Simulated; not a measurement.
# Sr2W2Ir8, a composed functional: a self-consistent calculation at fixed positions

Program: an electronic-structure code (development build), plane waves with its own PAW datasets. The cell is disordered. It was generated, and needn't be a real material.

## Input

Lengths are in Å, energies in eV and positions fractional. Keys for the starting density, mixing and convergence are left out.

```yaml
crystal:
  lattice:
    - [6.19225, -0.344144, 0.129961]
    - [-0.708399, 5.610169, -1.240607]
    - [-0.047858, -0.37617, 6.83932]
  atoms:
    - { symbol: Sr, position: [0.158376, 0.571097, 0.110876] }
    - { symbol: Sr, position: [0.376964, 0.307588, 0.709101] }
    - { symbol: W, position: [0.550908, 0.427943, 0.274059] }
    - { symbol: W, position: [0.134148, 0.16763, 0.308948] }
    - { symbol: Ir, position: [0.822177, 0.491744, 0.619229] }
    - { symbol: Ir, position: [0.482716, 0.944622, 0.362572] }
    - { symbol: Ir, position: [0.774149, 0.240619, 0.878646] }
    - { symbol: Ir, position: [0.781889, 0.754706, 0.022211] }
    - { symbol: Ir, position: [0.031019, 0.931756, 0.77473] }
    - { symbol: Ir, position: [0.877756, 0.802136, 0.410164] }
    - { symbol: Ir, position: [0.377072, 0.993393, 0.994749] }
    - { symbol: Ir, position: [0.551192, 0.7874, 0.668031] }
kpoints:
  mp_grid: { grid: [3, 4, 3], shift: [0.0, 0.0, 0.0] }
magnetization:
  spin_polarized: false
scf:
  occupations: { method: fermi_dirac, width: 0.029 }
  lower_state_search: "off"
hamiltonian:
  pseudopotentials: { kind: paw }
  xc: { exchange: slater, correlation: pbe }
basis:
  ecutwfc: 420
```

## Result

- Free energy: -119468.2422 eV per cell, -9955.6869 eV per atom (its zero depends on the PAW datasets)
- Energy extrapolated to zero smearing: -119468.2219 eV per cell
- Valence electrons: 184
- k-points at the start of the run: 19
- Spin: not polarised

Electrons near each atom are the smooth valence density's integral over a sphere (radii in Å: Sr 1.40, W 1.40, Ir 1.40). The spheres may overlap, only waves up to 11 Å⁻¹ are summed, and the values aren't ionic charges.

| Atom | Electrons |
|---|---|
| Sr 1 | 8.38 |
| Sr 2 | 8.39 |
| W 3 | 12.19 |
| W 4 | 12.18 |
| Ir 5 | 15.99 |
| Ir 6 | 15.87 |
| Ir 7 | 15.88 |
| Ir 8 | 15.79 |
| Ir 9 | 16.02 |
| Ir 10 | 16.13 |
| Ir 11 | 16.03 |
| Ir 12 | 16.04 |

Long-wave Fourier components of the smooth valence density, as its integral over the cell times exp(-iG·r), in electrons:

| h k l | d, Å | Re | Im |
|---|---|---|---|
| 0 0 1 | 6.599 | 0.25 | 7.08 |
| 1 0 0 | 6.098 | -7.30 | 25.1 |
| 0 1 0 | 5.486 | 21.5 | 19.6 |
| 0 1 -1 | 4.915 | 7.82 | -7.59 |
| 1 0 -1 | 4.554 | 17.6 | -13.4 |
| 1 -1 0 | 4.508 | 12.2 | -21.8 |
| 1 0 1 | 4.407 | -13.0 | 1.87 |
| 1 -1 1 | 4.117 | -10.9 | -8.39 |
| 0 1 1 | 3.754 | 7.58 | -5.67 |
| 1 1 0 | 3.752 | -19.9 | -15.8 |
| 1 1 -1 | 3.591 | -0.47 | -8.27 |
| 1 -1 -1 | 3.423 | -11.1 | 4.64 |
| 0 0 2 | 3.299 | -7.59 | 12.3 |
| 0 1 -2 | 3.236 | -9.02 | -14.2 |

This state isn't known to be the ground state.
